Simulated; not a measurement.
# Cs2Co2Cl6, PBE +U: a self-consistent calculation at fixed positions

Program: an electronic-structure code (development build), plane waves with its own PAW datasets. The cell is strained, with displaced atoms. It was generated, and needn't be a real material.

## Input

Lengths are in Å, energies in eV and positions fractional. Keys for the starting density, mixing and convergence are left out.

```yaml
crystal:
  lattice:
    - [7.310947, 0.022588, 0.002722]
    - [-3.635912, 6.291623, 0.006074]
    - [0.002279, 0.00719, 6.112559]
  atoms:
    - { symbol: Cs, position: [0.331414, 0.664047, 0.754443], spin: 0.0 }
    - { symbol: Cs, position: [0.654894, 0.32724, 0.255335], spin: 0.0 }
    - { symbol: Co, position: [0.995794, 0.008405, 0.993618], spin: 3.0 }
    - { symbol: Co, position: [0.990254, 0.004693, 0.497831], spin: -3.0 }
    - { symbol: Cl, position: [0.147566, 0.846947, 0.242127], spin: 0.0 }
    - { symbol: Cl, position: [0.309963, 0.163638, 0.740945], spin: 0.0 }
    - { symbol: Cl, position: [0.15235, 0.303845, 0.239505], spin: 0.0 }
    - { symbol: Cl, position: [0.853214, 0.151624, 0.73332], spin: 0.0 }
    - { symbol: Cl, position: [0.686449, 0.850236, 0.253047], spin: 0.0 }
    - { symbol: Cl, position: [0.85289, 0.690746, 0.749753], spin: 0.0 }
kpoints:
  mp_grid: { grid: [3, 3, 3], shift: [0.5, 0.5, 0.5] }
magnetization:
  spin_polarized: true
  magnetic_field: -11.47
scf:
  occupations: { method: fermi_dirac }
hamiltonian:
  pseudopotentials: { kind: paw }
  xc: pbe
  hubbard:
    projectors: all-electron-ortho-atomic
    sites: [{ species: Co, l: d, u_eff: 5.4 }]
basis:
  ecutwfc: 420
```

## Result

- Free energy: -28080.7699 eV per cell, -2808.0770 eV per atom (its zero depends on the PAW datasets)
- Energy extrapolated to zero smearing: -28080.7699 eV per cell
- Valence electrons: 94
- k-points at the start of the run: 14
- Spin: collinear
- Total spin moment of the cell: about 0.0 μB

Electrons near each atom are the smooth valence density's integral over a sphere (radii in Å: Cs 1.40, Co 1.39, Cl 1.28). The spheres may overlap, only waves up to 11 Å⁻¹ are summed, and the values aren't ionic charges. The spin moments are the program's own, from other spheres that don't overlap.

| Atom | Electrons | Spin moment, μB |
|---|---|---|
| Cs 1 | 6.66 | 0.00 |
| Cs 2 | 6.66 | 0.00 |
| Co 3 | 16.06 | 2.67 |
| Co 4 | 16.12 | -2.63 |
| Cl 5 | 6.24 | 0.00 |
| Cl 6 | 6.25 | 0.00 |
| Cl 7 | 6.27 | 0.00 |
| Cl 8 | 6.30 | -0.01 |
| Cl 9 | 6.25 | 0.00 |
| Cl 10 | 6.24 | 0.00 |

Long-wave Fourier components of the smooth valence density, as its integral over the cell times exp(-iG·r), in electrons:

| h k l | d, Å | Re | Im |
|---|---|---|---|
| 1 0 0 | 6.341 | 33.8 | 0.83 |
| 1 -1 0 | 6.307 | 34.2 | 2.64 |
| 0 1 0 | 6.303 | 33.8 | -1.75 |
| 0 0 1 | 6.112 | -0.45 | 0.38 |
| 1 0 1 | 4.405 | 2.01 | -0.51 |
| 1 0 -1 | 4.397 | -1.61 | -2.51 |
| 0 1 1 | 4.393 | -2.16 | 0.03 |
| 1 -1 -1 | 4.391 | 1.82 | -0.74 |
| 1 -1 1 | 4.388 | -1.69 | 0.32 |
| 0 1 -1 | 4.383 | 1.12 | 0.84 |
| 2 -1 0 | 3.655 | 26.7 | 3.03 |
| 1 1 0 | 3.653 | 26.7 | 0.95 |
| 1 -2 0 | 3.633 | 26.6 | 4.71 |
| 2 0 0 | 3.171 | 12.5 | 1.94 |

This state isn't known to be the ground state.
